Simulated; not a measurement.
# Co2O6La2, PBEsol +U: a self-consistent calculation at fixed positions

Program: an electronic-structure code (development build), plane waves with its own PAW datasets. The cell is a known structure type with other elements put in, at an estimated volume. It was generated, and needn't be a real material.

## Input

Lengths are in Å, energies in eV and positions fractional. Keys for the starting density, mixing and convergence are left out.

```yaml
crystal:
  lattice:
    - [0.0, 3.96416731, 3.96416731]
    - [3.96416731, 0.0, 3.96416731]
    - [3.96416731, 3.96416731, 0.0]
  atoms:
    - { symbol: Co, position: [0.0, 0.0, 0.0], spin: 4.0 }
    - { symbol: Co, position: [0.5, 0.5, 0.5], spin: 4.0 }
    - { symbol: O, position: [0.75, 0.25, 0.25] }
    - { symbol: O, position: [0.25, 0.75, 0.75] }
    - { symbol: O, position: [0.25, 0.75, 0.25] }
    - { symbol: O, position: [0.75, 0.25, 0.75] }
    - { symbol: O, position: [0.25, 0.25, 0.75] }
    - { symbol: O, position: [0.75, 0.75, 0.25] }
    - { symbol: La, position: [0.25, 0.25, 0.25] }
    - { symbol: La, position: [0.75, 0.75, 0.75] }
kpoints:
  mp_grid: { grid: [4, 4, 4], shift: [0.0, 0.0, 0.0] }
magnetization:
  spin_polarized: true
scf:
  occupations: { method: fermi_dirac }
hamiltonian:
  pseudopotentials: { kind: paw }
  xc: pbesol
  hubbard:
    projectors: all-electron-ortho-atomic
    sites: [{ species: Co, l: d, u_eff: 5.97 }]
basis:
  ecutwfc: 420
```

## Result

- Free energy: -25874.8583 eV per cell, -2587.4858 eV per atom (its zero depends on the PAW datasets)
- Energy extrapolated to zero smearing: -25874.8314 eV per cell
- Valence electrons: 92
- k-points at the start of the run: 36 (the crystal's symmetry wasn't imposed)
- Spin: collinear
- Total spin moment of the cell: about 4.0 μB

Electrons near each atom are the smooth valence density's integral over a sphere (radii in Å: Co 1.39, O 0.95, La 1.40). The spheres may overlap, only waves up to 11 Å⁻¹ are summed, and the values aren't ionic charges. The spin moments are the program's own, from other spheres that don't overlap.

| Atom | Electrons | Spin moment, μB |
|---|---|---|
| Co 1 | 17.13 | 2.18 |
| Co 2 | 17.13 | 2.18 |
| O 3 | 5.62 | -0.12 |
| O 4 | 5.62 | -0.12 |
| O 5 | 5.62 | -0.12 |
| O 6 | 5.62 | -0.12 |
| O 7 | 5.62 | -0.12 |
| O 8 | 5.62 | -0.12 |
| La 9 | 8.03 | 0.01 |
| La 10 | 8.03 | 0.01 |

Long-wave Fourier components of the smooth valence density, as its integral over the cell times exp(-iG·r), in electrons:

| h k l | d, Å | Re | Im |
|---|---|---|---|
| 0 1 1 | 3.964 | 26.4 | 0.00 |
| 1 0 1 | 3.964 | 26.4 | 0.00 |
| 1 1 0 | 3.964 | 26.4 | 0.00 |
| 1 2 1 | 2.803 | 22.4 | 0.00 |
| 2 1 1 | 2.803 | 22.3 | 0.00 |
| 0 1 -1 | 2.803 | 22.4 | 0.00 |
| 1 0 -1 | 2.803 | 22.4 | 0.00 |
| 1 1 2 | 2.803 | 22.4 | 0.00 |
| 1 -1 0 | 2.803 | 22.4 | 0.00 |
| 1 2 0 | 2.390 | 0.04 | 0.00 |
| 2 1 0 | 2.390 | -0.04 | 0.00 |
| 2 1 2 | 2.390 | -0.04 | 0.00 |
| 2 2 1 | 2.390 | 0.04 | 0.00 |
| 0 1 2 | 2.390 | -0.08 | 0.00 |

This state isn't known to be the ground state.
